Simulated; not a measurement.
# Si8Tb4, PBE: a self-consistent calculation at fixed positions

Program: an electronic-structure code (development build), plane waves with its own PAW datasets. The cell is strained, with displaced atoms. It was generated, and needn't be a real material.

## Input

Lengths are in Å, energies in eV and positions fractional. Keys for the starting density, mixing and convergence are left out.

```yaml
crystal:
  lattice:
    - [7.633241, -0.022294, 0.010931]
    - [-3.835928, 6.630015, 0.025118]
    - [0.00589, 0.01903, 4.117156]
  atoms:
    - { symbol: Si, position: [0.156093, 0.33361, 0.488944] }
    - { symbol: Si, position: [0.186878, 0.839617, 0.51217] }
    - { symbol: Si, position: [0.647886, 0.320992, 0.503325] }
    - { symbol: Si, position: [0.673403, 0.841736, 0.511724] }
    - { symbol: Si, position: [0.347058, 0.178494, 0.493185] }
    - { symbol: Si, position: [0.330712, 0.660063, 0.508169] }
    - { symbol: Si, position: [0.845515, 0.185645, 0.489899] }
    - { symbol: Si, position: [0.834975, 0.670687, 0.507592] }
    - { symbol: Tb, position: [0.017374, 0.015666, 0.013901] }
    - { symbol: Tb, position: [0.017004, 0.507634, 0.002335] }
    - { symbol: Tb, position: [0.507139, 0.992964, 0.995762] }
    - { symbol: Tb, position: [0.500672, 0.499707, 0.991396] }
kpoints:
  mp_grid: { grid: [3, 3, 5], shift: [0.0, 0.0, 0.5] }
magnetization:
  spin_polarized: false
scf:
  occupations: { method: fermi_dirac }
  lower_state_search: "off"
hamiltonian:
  pseudopotentials: { kind: paw }
  xc: pbe
basis:
  ecutwfc: 420
```

## Result

- Free energy: -44846.9678 eV per cell, -3737.2473 eV per atom (its zero depends on the PAW datasets)
- Energy extrapolated to zero smearing: -44845.5249 eV per cell
- Valence electrons: 108
- k-points at the start of the run: 23
- Spin: not polarised

Electrons near each atom are the smooth valence density's integral over a sphere (radii in Å: Si 1.40, Tb 1.40). The spheres may overlap, only waves up to 11 Å⁻¹ are summed, and the values aren't ionic charges.

| Atom | Electrons |
|---|---|
| Si 1 | 4.11 |
| Si 2 | 3.90 |
| Si 3 | 4.06 |
| Si 4 | 3.87 |
| Si 5 | 4.09 |
| Si 6 | 4.04 |
| Si 7 | 4.04 |
| Si 8 | 3.77 |
| Tb 9 | 17.01 |
| Tb 10 | 17.04 |
| Tb 11 | 17.04 |
| Tb 12 | 17.03 |

Long-wave Fourier components of the smooth valence density, as its integral over the cell times exp(-iG·r), in electrons:

| h k l | d, Å | Re | Im |
|---|---|---|---|
| 1 -1 0 | 6.629 | -0.29 | 2.40 |
| 0 1 0 | 6.619 | -0.21 | -0.71 |
| 1 0 0 | 6.596 | -0.51 | -3.06 |
| 0 0 1 | 4.117 | 40.5 | -0.11 |
| 1 -2 0 | 3.830 | 0.09 | 2.60 |
| 2 -1 0 | 3.817 | -0.02 | 0.29 |
| 1 1 0 | 3.810 | -0.21 | -0.50 |
| 0 1 1 | 3.510 | -0.72 | -1.05 |
| 1 0 1 | 3.504 | -0.23 | -4.54 |
| 1 -1 -1 | 3.501 | 0.09 | 2.26 |
| 1 -1 1 | 3.494 | 0.33 | 0.96 |
| 0 1 -1 | 3.481 | 0.66 | 1.53 |
| 1 0 -1 | 3.481 | 0.26 | 0.49 |
| 2 -2 0 | 3.315 | 44.0 | -4.25 |

This state isn't known to be the ground state.
